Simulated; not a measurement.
# Ni2La3N3B2, PBE: a self-consistent calculation at fixed positions

Program: an electronic-structure code (development build), plane waves with its own PAW datasets. The cell is a slab in vacuum. It was generated, and needn't be a real material.

## Input

Lengths are in Å, energies in eV and positions fractional. Keys for the starting density, mixing and convergence are left out.

```yaml
crystal:
  lattice:
    - [3.69859, 0.0, 0.0]
    - [0.036751, -3.706784, 0.0]
    - [0.0, 0.0, 24.81729907]
  atoms:
    - { symbol: Ni, position: [0.942081, 0.384998, 0.44566654], spin: 2.0 }
    - { symbol: Ni, position: [0.44691, 0.884376, 0.44719511], spin: 2.0 }
    - { symbol: La, position: [0.950298, 0.869162, 0.5500789] }
    - { symbol: La, position: [0.436992, 0.414763, 0.34250303] }
    - { symbol: "N", position: [0.448096, 0.358593, 0.5451575] }
    - { symbol: "N", position: [0.939141, 0.927149, 0.34683339] }
    - { symbol: "N", position: [0.951254, 0.83491, 0.65694925] }
    - { symbol: La, position: [0.456354, 0.335688, 0.65749698] }
    - { symbol: B, position: [0.453696, 0.381192, 0.4712571] }
    - { symbol: B, position: [0.944147, 0.900174, 0.42185541] }
kpoints:
  mp_grid: { grid: [5, 5, 1], shift: [0.5, 0.0, 0.0] }
magnetization:
  spin_polarized: true
scf:
  occupations: { method: fermi_dirac, width: 0.0254 }
hamiltonian:
  pseudopotentials: { kind: paw }
  xc: pbe
efield:
  axis: 3
  dipole_correction: true
basis:
  ecutwfc: 420
```

## Result

- Free energy: -31899.8083 eV per cell, -3189.9808 eV per atom (its zero depends on the PAW datasets)
- Energy extrapolated to zero smearing: -31899.8042 eV per cell
- Valence electrons: 90
- k-points at the start of the run: 13
- Spin: collinear, with every site's spin moment under 0.01 μB

Electrons near each atom are the smooth valence density's integral over a sphere (radii in Å: Ni 1.38, La 1.40, N 1.02, B 1.15). The spheres may overlap, only waves up to 11 Å⁻¹ are summed, and the values aren't ionic charges.

| Atom | Electrons |
|---|---|
| Ni 1 | 18.56 |
| Ni 2 | 18.55 |
| La 3 | 8.31 |
| La 4 | 8.25 |
| N 5 | 4.74 |
| N 6 | 4.70 |
| N 7 | 4.68 |
| La 8 | 8.24 |
| B 9 | 3.19 |
| B 10 | 3.19 |

Long-wave Fourier components of the smooth valence density, as its integral over the cell times exp(-iG·r), in electrons:

| h k l | d, Å | Re | Im |
|---|---|---|---|
| 0 0 1 | 24.817 | -71.9 | -8.95 |
| 0 0 2 | 12.409 | 32.6 | 16.8 |
| 0 0 3 | 8.272 | -1.62 | -22.4 |
| 0 0 4 | 6.204 | -5.59 | 24.8 |
| 0 0 5 | 4.963 | -1.51 | -23.4 |
| 0 0 6 | 4.136 | 2.71 | 19.2 |
| 0 1 0 | 3.707 | -0.38 | -1.24 |
| 1 0 0 | 3.698 | -1.22 | 0.15 |
| 0 1 1 | 3.666 | -0.34 | 0.90 |
| 0 1 -1 | 3.666 | -0.10 | 0.03 |
| 1 0 1 | 3.658 | 0.31 | -0.36 |
| 1 0 -1 | 3.658 | 0.49 | -0.40 |
| 0 1 2 | 3.552 | 1.39 | 0.44 |
| 0 1 -2 | 3.552 | 0.96 | 1.37 |

This state isn't known to be the ground state.
